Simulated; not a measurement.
# Ir3Sr, r2SCAN: a self-consistent calculation at fixed positions

Program: an electronic-structure code (development build), plane waves with its own PAW datasets. The cell is a known structure type with other elements put in, then strained and with its atoms displaced. It was generated, and needn't be a real material.

## Input

Lengths are in Å, energies in eV and positions fractional. Keys for the starting density, mixing and convergence are left out.

```yaml
crystal:
  lattice:
    - [4.208178, 0.020048, 0.026777]
    - [0.020048, 4.375734, -0.093089]
    - [0.026777, -0.093089, 4.330928]
  atoms:
    - { symbol: Ir, position: [0.978582, 0.517, 0.535659] }
    - { symbol: Ir, position: [0.505533, 0.031262, 0.490728] }
    - { symbol: Ir, position: [0.508748, 0.485621, 0.038507] }
    - { symbol: Sr, position: [0.002407, 0.967594, 0.981233] }
kpoints:
  mp_grid: { grid: [4, 4, 4], shift: [0.5, 0.0, 0.5] }
magnetization:
  spin_polarized: false
scf:
  occupations: { method: fermi_dirac }
  lower_state_search: "off"
hamiltonian:
  pseudopotentials: { kind: paw }
  xc: r2scan
basis:
  ecutwfc: 500
```

## Result

- Free energy: -39398.6551 eV per cell, -9849.6638 eV per atom (its zero depends on the PAW datasets)
- Energy extrapolated to zero smearing: -39398.5928 eV per cell
- Valence electrons: 61
- k-points at the start of the run: 32
- Spin: not polarised

Electrons near each atom are the smooth valence density's integral over a sphere (radii in Å: Ir 1.40, Sr 1.40). The spheres may overlap, only waves up to 11 Å⁻¹ are summed, and the values aren't ionic charges.

| Atom | Electrons |
|---|---|
| Ir 1 | 15.69 |
| Ir 2 | 15.69 |
| Ir 3 | 15.69 |
| Sr 4 | 8.34 |

Long-wave Fourier components of the smooth valence density, as its integral over the cell times exp(-iG·r), in electrons:

| h k l | d, Å | Re | Im |
|---|---|---|---|
| 0 1 0 | 4.373 | -6.62 | -0.98 |
| 0 0 1 | 4.328 | -6.43 | -0.20 |
| 1 0 0 | 4.208 | -6.36 | 2.78 |
| 0 1 -1 | 3.144 | -4.68 | 0.87 |
| 1 1 0 | 3.047 | -5.18 | 3.28 |
| 1 0 1 | 3.036 | -4.89 | 4.57 |
| 1 -1 0 | 3.017 | -5.10 | -6.50 |
| 0 1 1 | 3.012 | -5.89 | 1.12 |
| 1 0 -1 | 2.998 | -4.56 | -6.91 |
| 1 -1 1 | 2.521 | 27.3 | -1.52 |
| 1 1 -1 | 2.516 | 27.1 | 2.19 |
| 1 1 1 | 2.468 | 26.6 | -3.49 |
| 1 -1 -1 | 2.431 | 25.6 | 3.90 |
| 0 2 0 | 2.186 | 21.7 | -1.73 |

This state isn't known to be the ground state.
